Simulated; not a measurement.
# AuPbTb, PBE +U: a self-consistent calculation at fixed positions

Program: an electronic-structure code (development build), plane waves with its own PAW datasets. The cell is strained, with displaced atoms. It was generated, and needn't be a real material.

## Input

Lengths are in Å, energies in eV and positions fractional. Keys for the starting density, mixing and convergence are left out.

```yaml
crystal:
  lattice:
    - [0.192221, 3.426835, 3.381099]
    - [3.605868, 0.141636, 3.431684]
    - [3.628589, 3.500141, 0.118915]
  atoms:
    - { symbol: Au, position: [0.306321, 0.234678, 0.2162] }
    - { symbol: Pb, position: [0.990913, 0.984956, 0.042952] }
    - { symbol: Tb, position: [0.510866, 0.458024, 0.486574], spin: 6.0 }
kpoints:
  mp_grid: { grid: [5, 5, 5], shift: [0.0, 0.5, 0.0] }
magnetization:
  spin_polarized: true
scf:
  occupations: { method: methfessel_paxton, width: 0.2744 }
hamiltonian:
  pseudopotentials: { kind: paw }
  xc: pbe
  hubbard:
    projectors: all-electron-ortho-atomic
    sites: [{ species: Tb, l: f, u_eff: 7.17 }]
basis:
  ecutwfc: 420
```

## Result

- Free energy: -35000.6331 eV per cell, -11666.8777 eV per atom (its zero depends on the PAW datasets)
- Energy extrapolated to zero smearing: -35000.6341 eV per cell
- Valence electrons: 52
- k-points at the start of the run: 63
- Spin: collinear
- Total spin moment of the cell: about 6.0 μB

Electrons near each atom are the smooth valence density's integral over a sphere (radii in Å: Au 1.40, Pb 1.40, Tb 1.40). The spheres may overlap, only waves up to 11 Å⁻¹ are summed, and the values aren't ionic charges. The spin moments are the program's own, from other spheres that don't overlap.

| Atom | Electrons | Spin moment, μB |
|---|---|---|
| Au 1 | 18.00 | -0.03 |
| Pb 2 | 12.18 | -0.02 |
| Tb 3 | 16.67 | 6.05 |

Eigenvalues of the Hubbard occupation matrices (spin up; spin down):

- Tb 3 4f: 1.00 1.00 1.00 1.00 1.00 1.00 1.00; 0.00 0.00 0.00 0.00 0.00 0.00 1.00

Long-wave Fourier components of the smooth valence density, as its integral over the cell times exp(-iG·r), in electrons:

| h k l | d, Å | Re | Im |
|---|---|---|---|
| 1 1 1 | 4.118 | -3.03 | 9.53 |
| 0 0 1 | 3.932 | -1.47 | -17.6 |
| 0 1 0 | 3.901 | -2.38 | -16.7 |
| 1 0 0 | 3.828 | -8.97 | -11.7 |
| 0 1 1 | 3.513 | 7.96 | -1.17 |
| 1 0 1 | 3.387 | 7.92 | 0.23 |
| 1 1 0 | 3.344 | 7.99 | 6.89 |
| 1 1 2 | 2.517 | 24.3 | 2.84 |
| 1 2 1 | 2.483 | 23.8 | 5.37 |
| 2 1 1 | 2.401 | 23.2 | -1.95 |
| 1 -1 0 | 2.367 | 22.4 | -7.17 |
| 1 0 -1 | 2.365 | 21.9 | -4.47 |
| 0 1 -1 | 2.358 | 23.1 | 2.57 |
| 1 2 2 | 2.173 | -0.09 | -14.0 |

This state isn't known to be the ground state. An open f shell has many self-consistent states, and a run often ends in a higher one.
